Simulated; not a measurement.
# Ga4K4Se8, r2SCAN: a self-consistent calculation at fixed positions

Program: an electronic-structure code (development build), plane waves with its own PAW datasets. The cell is a slab in vacuum. It was generated, and needn't be a real material.

## Input

Lengths are in Å, energies in eV and positions fractional. Keys for the starting density, mixing and convergence are left out.

```yaml
crystal:
  lattice:
    - [7.327201, 0.0, 0.0]
    - [0.93172, 5.602109, 0.0]
    - [0.0, 0.0, 24.715793]
  atoms:
    - { symbol: Ga, position: [0.073622, 0.81456, 0.042747] }
    - { symbol: Ga, position: [0.484797, 0.2047, 0.269996] }
    - { symbol: Ga, position: [0.098491, 0.326681, 0.035212] }
    - { symbol: Ga, position: [0.482822, 0.659033, 0.276282] }
    - { symbol: K, position: [0.512285, 0.933655, 0.131623] }
    - { symbol: K, position: [0.931305, 0.288211, 0.368822] }
    - { symbol: K, position: [0.048464, 0.532264, 0.194472] }
    - { symbol: K, position: [0.473845, 0.877529, 0.442609] }
    - { symbol: Se, position: [0.004015, 0.044437, 0.101204] }
    - { symbol: Se, position: [0.399315, 0.445199, 0.355465] }
    - { symbol: Se, position: [0.849375, 0.633843, 0.024457] }
    - { symbol: Se, position: [0.271504, 0.006627, 0.249731] }
    - { symbol: Se, position: [0.561992, 0.465356, 0.211065] }
    - { symbol: Se, position: [0.017263, 0.766803, 0.457709] }
    - { symbol: Se, position: [0.281651, 0.50746, 0.057773] }
    - { symbol: Se, position: [0.740018, 0.918072, 0.299959] }
kpoints:
  mp_grid: { grid: [3, 3, 1], shift: [0.0, 0.0, 0.0] }
magnetization:
  spin_polarized: false
scf:
  occupations: { method: fermi_dirac }
  lower_state_search: "off"
hamiltonian:
  pseudopotentials: { kind: paw }
  xc: r2scan
basis:
  ecutwfc: 500
```

## Result

- Free energy: -65160.8381 eV per cell, -4072.5524 eV per atom (its zero depends on the PAW datasets)
- Energy extrapolated to zero smearing: -65160.6640 eV per cell
- Valence electrons: 216
- k-points at the start of the run: 5
- Spin: not polarised

Electrons near each atom are the smooth valence density's integral over a sphere (radii in Å: Ga 1.40, K 1.40, Se 1.40). The spheres may overlap, only waves up to 11 Å⁻¹ are summed, and the values aren't ionic charges.

| Atom | Electrons |
|---|---|
| Ga 1 | 13.26 |
| Ga 2 | 12.70 |
| Ga 3 | 12.88 |
| Ga 4 | 12.73 |
| K 5 | 7.80 |
| K 6 | 7.81 |
| K 7 | 7.78 |
| K 8 | 7.77 |
| Se 9 | 15.51 |
| Se 10 | 15.05 |
| Se 11 | 15.31 |
| Se 12 | 15.34 |
| Se 13 | 15.63 |
| Se 14 | 14.74 |
| Se 15 | 15.79 |
| Se 16 | 15.08 |

Long-wave Fourier components of the smooth valence density, as the integral over the cell of the density times exp(-iG·r), in electrons:

| h k l | d, Å | Re | Im |
|---|---|---|---|
| 0 0 1 | 24.716 | 33.1 | -137 |
| 0 0 2 | 12.358 | -4.57 | -9.45 |
| 0 0 3 | 8.239 | 38.4 | -23.3 |
| 1 0 0 | 7.228 | 2.85 | -21.9 |
| 1 0 1 | 6.937 | 19.1 | 16.2 |
| 1 0 -1 | 6.937 | 41.4 | -38.4 |
| 1 0 2 | 6.239 | 58.0 | -32.8 |
| 1 0 -2 | 6.239 | 80.4 | 15.3 |
| 0 0 4 | 6.179 | 42.7 | -43.8 |
| 0 1 0 | 5.602 | -9.83 | 21.6 |
| 0 1 1 | 5.463 | -11.9 | -3.34 |
| 0 1 -1 | 5.463 | -15.7 | -3.16 |
| 1 0 3 | 5.433 | -11.8 | -55.4 |
| 1 0 -3 | 5.433 | 15.6 | 55.7 |

This state isn't known to be the ground state.
